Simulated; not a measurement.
# AlCl2, PBE: a self-consistent calculation at fixed positions

Program: an electronic-structure code (development build), plane waves with its own PAW datasets. The cell is a known structure type with other elements put in, then strained and with its atoms displaced. It was generated, and needn't be a real material.

## Input

Lengths are in Å, energies in eV and positions fractional. Keys for the starting density, mixing and convergence are left out.

```yaml
crystal:
  lattice:
    - [3.669168, -0.096084, 0.016332]
    - [-1.917795, 3.109804, -0.112188]
    - [0.026834, -0.197353, 5.715397]
  atoms:
    - { symbol: Al, position: [0.04953, 0.093538, 0.016436] }
    - { symbol: Cl, position: [0.273105, 0.656056, 0.21602] }
    - { symbol: Cl, position: [0.651536, 0.372022, 0.748394] }
kpoints:
  mp_grid: { grid: [6, 6, 3], shift: [0.0, 0.5, 0.5] }
magnetization:
  spin_polarized: false
scf:
  occupations: { method: fermi_dirac, width: 0.0623 }
  lower_state_search: "off"
hamiltonian:
  pseudopotentials: { kind: paw }
  xc: pbe
basis:
  ecutwfc: 420
```

## Result

- Free energy: -2698.0863 eV per cell, -899.3621 eV per atom (its zero depends on the PAW datasets)
- Energy extrapolated to zero smearing: -2698.0722 eV per cell
- Valence electrons: 17
- k-points at the start of the run: 54
- Spin: not polarised

Electrons near each atom are the smooth valence density's integral over a sphere (radii in Å: Al 1.40, Cl 1.28). The spheres may overlap, only waves up to 11 Å⁻¹ are summed, and the values aren't ionic charges.

| Atom | Electrons |
|---|---|
| Al 1 | 2.41 |
| Cl 2 | 6.39 |
| Cl 3 | 6.23 |

Long-wave Fourier components of the smooth valence density, as its integral over the cell times exp(-iG·r), in electrons:

| h k l | d, Å | Re | Im |
|---|---|---|---|
| 0 0 1 | 5.705 | 2.95 | -0.01 |
| 1 -1 0 | 3.219 | -2.92 | -1.03 |
| 1 0 0 | 3.072 | -2.12 | -0.77 |
| 0 1 0 | 3.053 | -4.10 | 0.12 |
| 1 -1 1 | 2.854 | 5.20 | 2.28 |
| 0 0 2 | 2.853 | -5.79 | -1.55 |
| 0 1 -1 | 2.772 | -4.80 | 0.87 |
| 1 -1 -1 | 2.755 | -5.26 | -1.05 |
| 1 0 -1 | 2.738 | 5.64 | 0.66 |
| 1 0 1 | 2.673 | -5.04 | -2.07 |
| 0 1 1 | 2.619 | 4.06 | 0.03 |
| 1 -1 2 | 2.180 | 2.17 | 1.26 |
| 0 1 -2 | 2.159 | 1.49 | -0.47 |
| 1 0 -2 | 2.121 | 1.98 | 0.10 |

This state isn't known to be the ground state.
